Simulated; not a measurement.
# Fe2K2S3, PBE: a self-consistent calculation at fixed positions

Program: an electronic-structure code (development build), plane waves with its own PAW datasets. The cell is a crystal's, with a point defect. It was generated, and needn't be a real material.

## Input

Lengths are in Å, energies in eV and positions fractional. Keys for the starting density, mixing and convergence are left out.

```yaml
crystal:
  lattice:
    - [3.658577, 5.589689, -0.098816]
    - [3.444601, -5.455582, -0.032992]
    - [2.22292, 0.069099, -5.11163]
  atoms:
    - { symbol: Fe, position: [0.00272, 0.011898, 0.781069] }
    - { symbol: Fe, position: [0.996108, 0.995128, 0.239686] }
    - { symbol: K, position: [0.366967, 0.648665, 0.745681] }
    - { symbol: K, position: [0.634186, 0.305531, 0.270713] }
    - { symbol: S, position: [0.917913, 0.6932, 0.626895] }
    - { symbol: S, position: [0.735704, 0.936549, 0.079008] }
    - { symbol: S, position: [0.089201, 0.275295, 0.385996] }
kpoints:
  mp_grid: { grid: [3, 3, 4], shift: [0.5, 0.0, 0.0] }
magnetization:
  spin_polarized: false
scf:
  occupations: { method: methfessel_paxton, width: 0.1285 }
  lower_state_search: "off"
hamiltonian:
  pseudopotentials: { kind: paw }
  xc: pbe
basis:
  ecutwfc: 420
```

## Result

- Free energy: -14745.2268 eV per cell, -2106.4610 eV per atom (its zero depends on the PAW datasets)
- Energy extrapolated to zero smearing: -14745.2279 eV per cell
- Valence electrons: 68
- k-points at the start of the run: 19
- Spin: not polarised

Electrons near each atom are the smooth valence density's integral over a sphere (radii in Å: Fe 1.40, K 1.40, S 1.32). The spheres may overlap, only waves up to 11 Å⁻¹ are summed, and the values aren't ionic charges.

| Atom | Electrons |
|---|---|
| Fe 1 | 16.19 |
| Fe 2 | 16.10 |
| K 3 | 7.80 |
| K 4 | 7.81 |
| S 5 | 5.26 |
| S 6 | 5.79 |
| S 7 | 5.47 |

Long-wave Fourier components of the smooth valence density, as its integral over the cell times exp(-iG·r), in electrons:

| h k l | d, Å | Re | Im |
|---|---|---|---|
| 1 0 0 | 5.650 | 27.0 | 4.75 |
| 1 -1 0 | 5.519 | 27.9 | 5.67 |
| 0 1 0 | 5.502 | 23.7 | 0.02 |
| 0 0 1 | 5.069 | -0.05 | -2.05 |
| 1 0 1 | 4.741 | 8.02 | 3.65 |
| 0 1 1 | 4.615 | -6.02 | -2.22 |
| 1 -1 1 | 3.753 | -2.20 | 3.95 |
| 1 -1 -1 | 3.714 | 8.78 | 3.10 |
| 1 1 1 | 3.449 | 7.07 | 2.92 |
| 2 -1 0 | 3.240 | 34.9 | -0.65 |
| 1 1 0 | 3.229 | 28.5 | 3.37 |
| 1 0 -1 | 3.228 | -7.95 | 2.11 |
| 0 1 -1 | 3.212 | 18.4 | 4.89 |
| 1 -2 0 | 3.156 | 29.6 | 1.68 |

This state isn't known to be the ground state.
